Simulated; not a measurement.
# Cr2Li2O8Mn, PBE: a self-consistent calculation at fixed positions

Program: an electronic-structure code (development build), plane waves with its own PAW datasets. The cell is a known structure type with other elements put in, at an estimated volume. It was generated, and needn't be a real material.

## Input

Lengths are in Å, energies in eV and positions fractional. Keys for the starting density, mixing and convergence are left out.

```yaml
crystal:
  lattice:
    - [4.84909151, 0.0, 0.0]
    - [-2.37890117, 4.99869461, 0.0]
    - [0.14905942, 2.16028175, 5.34974265]
  atoms:
    - { symbol: Cr, position: [0.2643, 0.5337, 0.6649], spin: 3.0 }
    - { symbol: Cr, position: [0.7357, 0.4663, 0.3351], spin: 3.0 }
    - { symbol: Li, position: [0.027, 0.072, 0.254] }
    - { symbol: Li, position: [0.973, 0.928, 0.746] }
    - { symbol: O, position: [0.9678, 0.2421, 0.9231] }
    - { symbol: O, position: [0.0322, 0.7579, 0.0769] }
    - { symbol: O, position: [0.5136, 0.7499, 0.81] }
    - { symbol: O, position: [0.4864, 0.2501, 0.19] }
    - { symbol: O, position: [0.5482, 0.7218, 0.3299] }
    - { symbol: O, position: [0.4518, 0.2782, 0.6701] }
    - { symbol: O, position: [0.0437, 0.7276, 0.543] }
    - { symbol: O, position: [0.9563, 0.2724, 0.457] }
    - { symbol: Mn, position: [0.5, 0.0, 0.0], spin: -4.5 }
kpoints:
  mp_grid: { grid: [4, 4, 4], shift: [0.0, 0.0, 0.5] }
magnetization:
  spin_polarized: true
scf:
  occupations: { method: fermi_dirac, width: 0.012 }
hamiltonian:
  pseudopotentials: { kind: paw }
  xc: pbe
total_charge: -1
basis:
  ecutwfc: 420
```

## Result

- Free energy: -15597.9932 eV per cell, -1199.8456 eV per atom (its zero depends on the PAW datasets)
- Energy extrapolated to zero smearing: -15597.9922 eV per cell
- Valence electrons: 98
- k-points at the start of the run: 32
- Spin: collinear
- Total spin moment of the cell: about -6.0 μB

Electrons near each atom are the smooth valence density's integral over a sphere (radii in Å: Cr 1.40, Li 1.40, O 0.95, Mn 1.40). The spheres may overlap, only waves up to 11 Å⁻¹ are summed, and the values aren't ionic charges. The spin moments are the program's own, from other spheres that don't overlap.

| Atom | Electrons | Spin moment, μB |
|---|---|---|
| Cr 1 | 14.94 | -0.96 |
| Cr 2 | 14.94 | -0.96 |
| Li 3 | 3.70 | 0.00 |
| Li 4 | 3.70 | 0.00 |
| O 5 | 5.71 | 0.02 |
| O 6 | 5.71 | 0.02 |
| O 7 | 5.68 | 0.06 |
| O 8 | 5.68 | 0.06 |
| O 9 | 5.66 | 0.04 |
| O 10 | 5.66 | 0.04 |
| O 11 | 5.66 | -0.01 |
| O 12 | 5.66 | -0.01 |
| Mn 13 | 14.61 | -3.28 |

Long-wave Fourier components of the smooth valence density, as its integral over the cell times exp(-iG·r), in electrons:

| h k l | d, Å | Re | Im |
|---|---|---|---|
| 0 0 1 | 5.350 | -1.48 | 0.00 |
| 0 1 0 | 4.635 | -8.56 | 0.00 |
| 0 1 1 | 4.416 | 21.3 | 0.00 |
| 1 -1 0 | 4.297 | -10.6 | 0.00 |
| 1 0 0 | 4.295 | -9.61 | 0.00 |
| 1 0 1 | 3.722 | 8.40 | 0.00 |
| 1 -1 -1 | 3.630 | 10.4 | 0.00 |
| 1 -1 1 | 3.126 | -27.0 | 0.00 |
| 1 0 -1 | 3.070 | -26.0 | 0.00 |
| 0 1 -1 | 2.992 | 25.3 | 0.00 |
| 0 1 2 | 2.818 | 16.8 | 0.00 |
| 1 1 1 | 2.720 | -25.5 | 0.00 |
| 1 -2 -1 | 2.685 | -24.7 | 0.00 |
| 0 0 2 | 2.675 | -0.87 | 0.00 |

This state isn't known to be the ground state.
